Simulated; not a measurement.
# Pd4As4S4, r2SCAN with spin-orbit coupling: a self-consistent calculation at fixed positions

Program: an electronic-structure code (development build), plane waves with its own PAW datasets. The cell is strained, with displaced atoms. It was generated, and needn't be a real material.

## Input

Lengths are in Å, energies in eV and positions fractional. Keys for the starting density, mixing and convergence are left out.

```yaml
crystal:
  lattice:
    - [6.079093, 0.002502, 0.029434]
    - [0.002502, 6.010885, -0.00966]
    - [0.029434, -0.00966, 6.048559]
  atoms:
    - { symbol: Pd, position: [0.989016, 0.996328, 0.005711] }
    - { symbol: Pd, position: [0.51834, 0.023201, 0.466419] }
    - { symbol: Pd, position: [0.534836, 0.451039, 0.038878] }
    - { symbol: Pd, position: [0.981481, 0.524165, 0.46996] }
    - { symbol: As, position: [0.599258, 0.571116, 0.609789] }
    - { symbol: As, position: [0.922301, 0.391262, 0.067146] }
    - { symbol: As, position: [0.147865, 0.922067, 0.403164] }
    - { symbol: As, position: [0.370661, 0.113257, 0.889319] }
    - { symbol: S, position: [0.411898, 0.368291, 0.361177] }
    - { symbol: S, position: [0.101794, 0.609878, 0.914925] }
    - { symbol: S, position: [0.942457, 0.068086, 0.562568] }
    - { symbol: S, position: [0.614898, 0.887666, 0.087385] }
kpoints:
  mp_grid: { grid: [3, 3, 3], shift: [0.5, 0.0, 0.5] }
magnetization:
  noncollinear: true
  spin_orbit: true
scf:
  occupations: { method: fermi_dirac }
hamiltonian:
  pseudopotentials: { kind: paw_fr }
  xc: r2scan
basis:
  ecutwfc: 500
```

## Result

- Free energy: -50982.1060 eV per cell, -4248.5088 eV per atom (its zero depends on the PAW datasets)
- Energy extrapolated to zero smearing: -50982.0297 eV per cell
- Valence electrons: 156
- k-points at the start of the run: 14
- Spin: spinor wavefunctions, with every site's spin moment under 0.01 μB

Electrons near each atom are the smooth valence density's integral over a sphere (radii in Å: Pd 1.40, As 1.40, S 1.32). The spheres may overlap, only waves up to 11 Å⁻¹ are summed, and the values aren't ionic charges.

| Atom | Electrons |
|---|---|
| Pd 1 | 17.44 |
| Pd 2 | 17.44 |
| Pd 3 | 17.61 |
| Pd 4 | 17.22 |
| As 5 | 14.02 |
| As 6 | 14.65 |
| As 7 | 14.88 |
| As 8 | 14.04 |
| S 9 | 5.71 |
| S 10 | 5.68 |
| S 11 | 6.03 |
| S 12 | 5.36 |

Long-wave Fourier components of the smooth valence density, as its integral over the cell times exp(-iG·r), in electrons:

| h k l | d, Å | Re | Im |
|---|---|---|---|
| 1 0 0 | 6.079 | 0.82 | 1.48 |
| 0 0 1 | 6.048 | 2.00 | -8.81 |
| 0 1 0 | 6.011 | 1.35 | -8.76 |
| 1 0 1 | 4.309 | 4.35 | -7.71 |
| 1 1 0 | 4.276 | 0.19 | -13.6 |
| 1 -1 0 | 4.272 | 1.88 | -29.0 |
| 0 1 -1 | 4.270 | -1.65 | -17.3 |
| 1 0 -1 | 4.267 | 4.66 | 11.6 |
| 0 1 1 | 4.257 | -3.11 | -18.4 |
| 1 -1 1 | 3.505 | 22.3 | 12.1 |
| 1 1 1 | 3.499 | 21.2 | -3.33 |
| 1 1 -1 | 3.484 | 17.1 | 4.81 |
| 1 -1 -1 | 3.475 | 20.6 | -5.99 |
| 2 0 0 | 3.039 | 55.0 | -5.15 |

This state isn't known to be the ground state.
